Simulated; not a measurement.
# PdCsBr2, r2SCAN: a self-consistent calculation at fixed positions

Program: an electronic-structure code (development build), plane waves with its own PAW datasets. The cell is a known structure type with other elements put in, at an estimated volume. It was generated, and needn't be a real material.

## Input

Lengths are in Å, energies in eV and positions fractional. Keys for the starting density, mixing and convergence are left out.

```yaml
crystal:
  lattice:
    - [5.15779, 0.0, 0.0]
    - [1.707277, 4.867033, 0.0]
    - [1.707277, 1.210378, 4.714129]
  atoms:
    - { symbol: Pd, position: [0.5, 0.5, 0.5] }
    - { symbol: Cs, position: [0.0, 0.0, 0.0] }
    - { symbol: Br, position: [0.2913, 0.2913, 0.2913] }
    - { symbol: Br, position: [0.7087, 0.7087, 0.7087] }
kpoints:
  mp_grid: { grid: [4, 4, 4], shift: [0.0, 0.0, 0.0] }
magnetization:
  spin_polarized: false
scf:
  occupations: { method: fermi_dirac, width: 0.0143 }
  lower_state_search: "off"
hamiltonian:
  pseudopotentials: { kind: paw }
  xc: r2scan
basis:
  ecutwfc: 500
```

## Result

- Free energy: -18260.5213 eV per cell, -4565.1303 eV per atom (its zero depends on the PAW datasets)
- Energy extrapolated to zero smearing: -18260.5199 eV per cell
- Valence electrons: 41
- k-points at the start of the run: 13
- Spin: not polarised

Electrons near each atom are the smooth valence density's integral over a sphere (radii in Å: Pd 1.40, Cs 1.40, Br 1.40). The spheres may overlap, only waves up to 11 Å⁻¹ are summed, and the values aren't ionic charges.

| Atom | Electrons |
|---|---|
| Pd 1 | 17.16 |
| Cs 2 | 6.72 |
| Br 3 | 6.18 |
| Br 4 | 6.18 |

Long-wave Fourier components of the smooth valence density, as its integral over the cell times exp(-iG·r), in electrons:

| h k l | d, Å | Re | Im |
|---|---|---|---|
| 0 1 0 | 4.714 | -11.9 | 0.00 |
| 0 0 1 | 4.714 | -11.9 | 0.00 |
| 1 0 0 | 4.714 | -11.9 | 0.00 |
| 0 1 1 | 3.846 | 10.9 | 0.00 |
| 1 0 1 | 3.846 | 10.9 | 0.00 |
| 1 1 0 | 3.846 | 10.9 | 0.00 |
| 1 1 1 | 3.839 | -3.36 | 0.00 |
| 0 1 -1 | 2.983 | 20.2 | 0.00 |
| 1 -1 0 | 2.983 | 20.2 | 0.00 |
| 1 0 -1 | 2.983 | 20.2 | 0.00 |
| 1 1 -1 | 2.521 | -9.05 | 0.00 |
| 1 -1 -1 | 2.521 | -9.05 | 0.00 |
| 1 -1 1 | 2.521 | -9.05 | 0.00 |
| 2 1 1 | 2.515 | 13.9 | 0.00 |

This state isn't known to be the ground state.
